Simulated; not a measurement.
# Cl3KMn, PBE with spin-orbit coupling: a self-consistent calculation at fixed positions

Program: an electronic-structure code (development build), plane waves with its own PAW datasets. The cell is a known structure type with other elements put in, then strained and with its atoms displaced. It was generated, and needn't be a real material.

## Input

Lengths are in Å, energies in eV and positions fractional. Keys for the starting density, mixing and convergence are left out.

```yaml
crystal:
  lattice:
    - [5.0382, 0.035304, -0.090035]
    - [0.035304, 4.897077, -0.029771]
    - [-0.090035, -0.029771, 5.004412]
  atoms:
    - { symbol: Cl, position: [0.501062, 0.997872, 0.014171] }
    - { symbol: Cl, position: [0.025168, 0.494095, 0.02074] }
    - { symbol: Cl, position: [0.013741, 0.998652, 0.491473] }
    - { symbol: K, position: [0.483647, 0.516907, 0.485349] }
    - { symbol: Mn, position: [0.011554, 0.013263, 0.00255], spin: 4.5, spin_axis: [-0.01799, -0.00595, 0.99982] }
kpoints:
  mp_grid: { grid: [4, 4, 4], shift: [0.0, 0.5, 0.0] }
magnetization:
  noncollinear: true
  spin_orbit: true
scf:
  occupations: { method: fermi_dirac, width: 0.0142 }
hamiltonian:
  pseudopotentials: { kind: paw_fr }
  xc: pbe
basis:
  ecutwfc: 420
```

## Result

- Free energy: -8682.3466 eV per cell, -1736.4693 eV per atom (its zero depends on the PAW datasets)
- Energy extrapolated to zero smearing: -8682.3466 eV per cell
- Valence electrons: 45
- k-points at the start of the run: 64
- Spin: spinor wavefunctions
- Total spin moment of the cell: about (-0.1, 0.0, 5.0) μB

Electrons near each atom are the smooth valence density's integral over a sphere (radii in Å: Cl 1.28, K 1.40, Mn 1.40). The spheres may overlap, only waves up to 11 Å⁻¹ are summed, and the values aren't ionic charges. The spin moments are the program's own, under a smooth weight round each atom that overlaps its neighbours', so an atom can show some of a neighbour's spin and they needn't add up to the total.

| Atom | Electrons | Spin moment (x, y, z), μB |
|---|---|---|
| Cl 1 | 6.26 | 0.00, 0.00, 0.12 |
| Cl 2 | 6.29 | 0.00, 0.00, 0.14 |
| Cl 3 | 6.27 | 0.00, 0.00, 0.12 |
| K 4 | 7.79 | 0.00, 0.00, 0.00 |
| Mn 5 | 14.00 | -0.07, -0.03, 4.17 |

Long-wave Fourier components of the smooth valence density, as the integral over the cell of the density times exp(-iG·r), in electrons:

| h k l | d, Å | Re | Im |
|---|---|---|---|
| 1 0 0 | 5.035 | 11.2 | -2.97 |
| 0 0 1 | 5.002 | 11.3 | -2.37 |
| 0 1 0 | 4.896 | 11.2 | -0.41 |
| 1 0 -1 | 3.614 | 12.7 | -0.45 |
| 1 1 0 | 3.535 | 12.4 | -1.62 |
| 0 1 -1 | 3.519 | 12.4 | -1.98 |
| 1 0 1 | 3.487 | 12.2 | -0.54 |
| 1 -1 0 | 3.486 | 12.4 | 1.83 |
| 0 1 1 | 3.479 | 12.4 | -1.39 |
| 1 1 -1 | 2.933 | -5.08 | -0.87 |
| 1 -1 -1 | 2.882 | -4.71 | 0.20 |
| 1 1 1 | 2.842 | -4.60 | -1.01 |
| 1 -1 1 | 2.838 | -4.15 | 0.05 |
| 2 0 0 | 2.518 | 20.9 | -1.77 |

This state isn't known to be the ground state.
